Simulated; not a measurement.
# La6Ga8Br2, a composed functional: a self-consistent calculation at fixed positions

Program: an electronic-structure code (development build), plane waves with its own PAW datasets. The cell is a known structure type with other elements put in, at an estimated volume. It was generated, and needn't be a real material.

## Input

Lengths are in Å, energies in eV and positions fractional. Keys for the starting density, mixing and convergence are left out.

```yaml
crystal:
  lattice:
    - [-4.09436, 4.09436, 5.66739]
    - [4.09436, -4.09436, 5.66739]
    - [4.09436, 4.09436, -5.66739]
  atoms:
    - { symbol: La, position: [0.25, 0.25, 0.0] }
    - { symbol: La, position: [0.75, 0.75, 0.0] }
    - { symbol: La, position: [0.66085, 0.83915, 0.5] }
    - { symbol: La, position: [0.83915, 0.33915, 0.1783] }
    - { symbol: La, position: [0.33915, 0.16085, 0.5] }
    - { symbol: La, position: [0.16085, 0.66085, 0.8217] }
    - { symbol: Ga, position: [0.34153, 0.55477, 0.5] }
    - { symbol: Ga, position: [0.55477, 0.05477, 0.21324] }
    - { symbol: Ga, position: [0.05477, 0.84153, 0.5] }
    - { symbol: Ga, position: [0.84153, 0.34153, 0.78676] }
    - { symbol: Ga, position: [0.15847, 0.65847, 0.21324] }
    - { symbol: Ga, position: [0.94523, 0.15847, 0.5] }
    - { symbol: Ga, position: [0.44523, 0.94523, 0.78676] }
    - { symbol: Ga, position: [0.65847, 0.44523, 0.5] }
    - { symbol: Br, position: [0.0, 0.0, 0.0] }
    - { symbol: Br, position: [0.5, 0.5, 0.0] }
kpoints:
  mp_grid: { grid: [3, 3, 3], shift: [0.0, 0.0, 0.0] }
magnetization:
  spin_polarized: false
scf:
  occupations: { method: methfessel_paxton, width: 0.0266 }
  lower_state_search: "off"
hamiltonian:
  pseudopotentials: { kind: paw }
  xc: { exchange: { rpw86: 0.14, b88: 0.86 }, correlation: lda }
basis:
  ecutwfc: 420
```

## Result

- Free energy: -74391.9074 eV per cell, -4649.4942 eV per atom (its zero depends on the PAW datasets)
- Energy extrapolated to zero smearing: -74391.9071 eV per cell
- Valence electrons: 184
- k-points at the start of the run: 6
- Spin: not polarised

Electrons near each atom are the smooth valence density's integral over a sphere (radii in Å: La 1.40, Ga 1.40, Br 1.40). The spheres may overlap, only waves up to 11 Å⁻¹ are summed, and the values aren't ionic charges.

| Atom | Electrons |
|---|---|
| La 1 | 8.41 |
| La 2 | 8.41 |
| La 3 | 8.25 |
| La 4 | 8.25 |
| La 5 | 8.25 |
| La 6 | 8.25 |
| Ga 7 | 12.17 |
| Ga 8 | 12.17 |
| Ga 9 | 12.17 |
| Ga 10 | 12.17 |
| Ga 11 | 12.17 |
| Ga 12 | 12.17 |
| Ga 13 | 12.17 |
| Ga 14 | 12.17 |
| Br 15 | 6.33 |
| Br 16 | 6.33 |

Long-wave Fourier components of the smooth valence density, as its integral over the cell times exp(-iG·r), in electrons:

| h k l | d, Å | Re | Im |
|---|---|---|---|
| 0 0 1 | 5.790 | -18.0 | 0.00 |
| 1 -1 0 | 5.790 | -18.0 | 0.00 |
| 1 1 -1 | 5.667 | -47.2 | 0.00 |
| 1 -1 1 | 4.094 | -9.34 | 0.00 |
| 1 -1 -1 | 4.094 | -9.34 | 0.00 |
| 0 2 -1 | 4.050 | 15.2 | 0.00 |
| 1 1 0 | 4.050 | 15.2 | 0.00 |
| 1 1 -2 | 4.050 | 15.2 | 0.00 |
| 2 0 -1 | 4.050 | 15.2 | 0.00 |
| 2 -1 0 | 3.485 | 4.13 | 0.00 |
| 2 -1 -1 | 3.485 | -4.13 | 0.00 |
| 0 1 1 | 3.485 | 4.13 | 0.00 |
| 0 1 -2 | 3.485 | -4.13 | 0.00 |
| 1 0 1 | 3.485 | -4.13 | 0.00 |

This state isn't known to be the ground state.
